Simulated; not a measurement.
# Ge2, a composed functional: a self-consistent calculation at fixed positions

Program: an electronic-structure code (development build), plane waves with its own PAW datasets. The cell matches entry 9011999 of the Crystallography Open Database, at 1.029 times its volume per atom.

## Input

Lengths are in Å, energies in eV and positions fractional. Keys for the starting density, mixing and convergence are left out.

```yaml
crystal:
  lattice:
    - [0.0, 2.85582571, 2.85582571]
    - [2.85582571, 0.0, 2.85582571]
    - [2.85582571, 2.85582571, 0.0]
  atoms:
    - { symbol: Ge, position: [0.0, 0.0, 0.0] }
    - { symbol: Ge, position: [0.25, 0.25, 0.25] }
kpoints:
  mp_grid: { grid: [6, 6, 6], shift: [0.0, 0.0, 0.0] }
magnetization:
  spin_polarized: false
scf:
  occupations: { method: gaussian, width: 0.0426 }
  lower_state_search: "off"
hamiltonian:
  pseudopotentials: { kind: paw }
  xc: { exchange: pbe, correlation: none }
basis:
  ecutwfc: 420
```

## Result

- Free energy: -8504.9466 eV per cell, -4252.4733 eV per atom (its zero depends on the PAW datasets)
- Energy extrapolated to zero smearing: -8504.9465 eV per cell
- Valence electrons: 28
- k-points at the start of the run: 16
- Spin: not polarised

Electrons near each atom are the smooth valence density's integral over a sphere (radii in Å: Ge 1.40). The spheres may overlap, only waves up to 11 Å⁻¹ are summed, and the values aren't ionic charges.

| Atom | Electrons |
|---|---|
| Ge 1 | 13.08 |
| Ge 2 | 13.08 |

Long-wave Fourier components of the smooth valence density, as its integral over the cell times exp(-iG·r), in electrons:

| h k l | d, Å | Re | Im |
|---|---|---|---|
| 0 0 1 | 3.298 | 10.2 | -10.2 |
| 0 1 0 | 3.298 | 10.2 | -10.2 |
| 1 0 0 | 3.298 | 10.2 | -10.2 |
| 1 1 1 | 3.298 | 10.2 | 10.2 |
| 0 1 -1 | 2.019 | 14.7 | 0.00 |
| 1 0 -1 | 2.019 | 14.7 | 0.00 |
| 1 1 2 | 2.019 | 14.7 | 0.00 |
| 1 2 1 | 2.019 | 14.7 | 0.00 |
| 1 -1 0 | 2.019 | 14.7 | 0.00 |
| 2 1 1 | 2.019 | 14.7 | 0.00 |
| 0 1 2 | 1.722 | 6.35 | 6.35 |
| 0 2 1 | 1.722 | 6.35 | 6.35 |
| 1 0 2 | 1.722 | 6.35 | 6.35 |
| 1 1 -1 | 1.722 | 6.35 | -6.35 |

This state isn't known to be the ground state.
